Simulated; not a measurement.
# Na4Ag2SbS, r2SCANh: a self-consistent calculation at fixed positions

Program: an electronic-structure code (development build), plane waves with its own PAW datasets. The cell is a crystal's, with a point defect. It was generated, and needn't be a real material.

## Input

Lengths are in Å, energies in eV and positions fractional. Keys for the starting density, mixing and convergence are left out.

```yaml
crystal:
  lattice:
    - [4.663018, 3.568952, -0.034484]
    - [4.734318, -3.658744, 0.049688]
    - [-0.009146, 0.063763, -5.587859]
  atoms:
    - { symbol: Na, position: [0.672612, 0.964604, 0.731507] }
    - { symbol: Na, position: [0.291037, 0.044698, 0.286142] }
    - { symbol: Na, position: [0.956152, 0.664171, 0.252022] }
    - { symbol: Na, position: [0.01762, 0.298867, 0.735548] }
    - { symbol: Ag, position: [0.508404, 0.524673, 0.995504] }
    - { symbol: Ag, position: [0.471773, 0.513014, 0.491761] }
    - { symbol: Sb, position: [0.231411, 0.782374, 0.774338] }
    - { symbol: S, position: [0.752551, 0.240141, 0.267366] }
kpoints:
  mp_grid: { grid: [2, 2, 3], shift: [0, 0, 0] }
magnetization:
  spin_polarized: false
scf:
  occupations: { method: gaussian, width: 0.209 }
hamiltonian:
  pseudopotentials: { kind: paw }
  xc: r2scanh
basis:
  ecutwfc: 500
```

## Result

The hybrid ran on the mesh above. Its free energy and density were then corrected to a 3×3×3 mesh, by adding the change that an r2SCAN run showed between the two meshes.

- Free energy: -28568.8428 eV per cell, -3571.1054 eV per atom (its zero depends on the PAW datasets)
- Valence electrons: 95
- k-points at the start of the run: 8
- Spin: not polarised

Electrons near each atom are the smooth valence density's integral over a sphere (radii in Å: Na 1.40, Ag 1.40, Sb 1.40, S 1.32). The spheres may overlap, only waves up to 11 Å⁻¹ are summed, and the values aren't ionic charges.

| Atom | Electrons |
|---|---|
| Na 1 | 8.24 |
| Na 2 | 8.23 |
| Na 3 | 8.23 |
| Na 4 | 8.24 |
| Ag 5 | 18.34 |
| Ag 6 | 18.36 |
| Sb 7 | 13.50 |
| S 8 | 5.36 |

Long-wave Fourier components of the smooth valence density, as its integral over the cell times exp(-iG·r), in electrons:

| h k l | d, Å | Re | Im |
|---|---|---|---|
| 0 1 0 | 5.782 | -21.6 | 10.5 |
| 1 0 0 | 5.675 | -21.8 | -9.28 |
| 0 0 1 | 5.587 | -2.12 | 7.47 |
| 1 1 0 | 4.698 | 30.2 | -5.11 |
| 0 1 -1 | 4.059 | 3.07 | -0.09 |
| 1 0 1 | 4.014 | 3.88 | 2.40 |
| 0 1 1 | 3.978 | -6.37 | 8.04 |
| 1 0 -1 | 3.949 | -3.70 | 2.12 |
| 1 -1 0 | 3.613 | 9.52 | 2.05 |
| 1 1 -1 | 3.601 | 1.38 | -10.7 |
| 1 1 1 | 3.591 | 3.84 | 4.41 |
| 1 -1 1 | 3.066 | -22.9 | -9.52 |
| 1 -1 -1 | 3.002 | 22.1 | 5.12 |
| 1 2 0 | 2.894 | -37.4 | 7.33 |

This state isn't known to be the ground state.
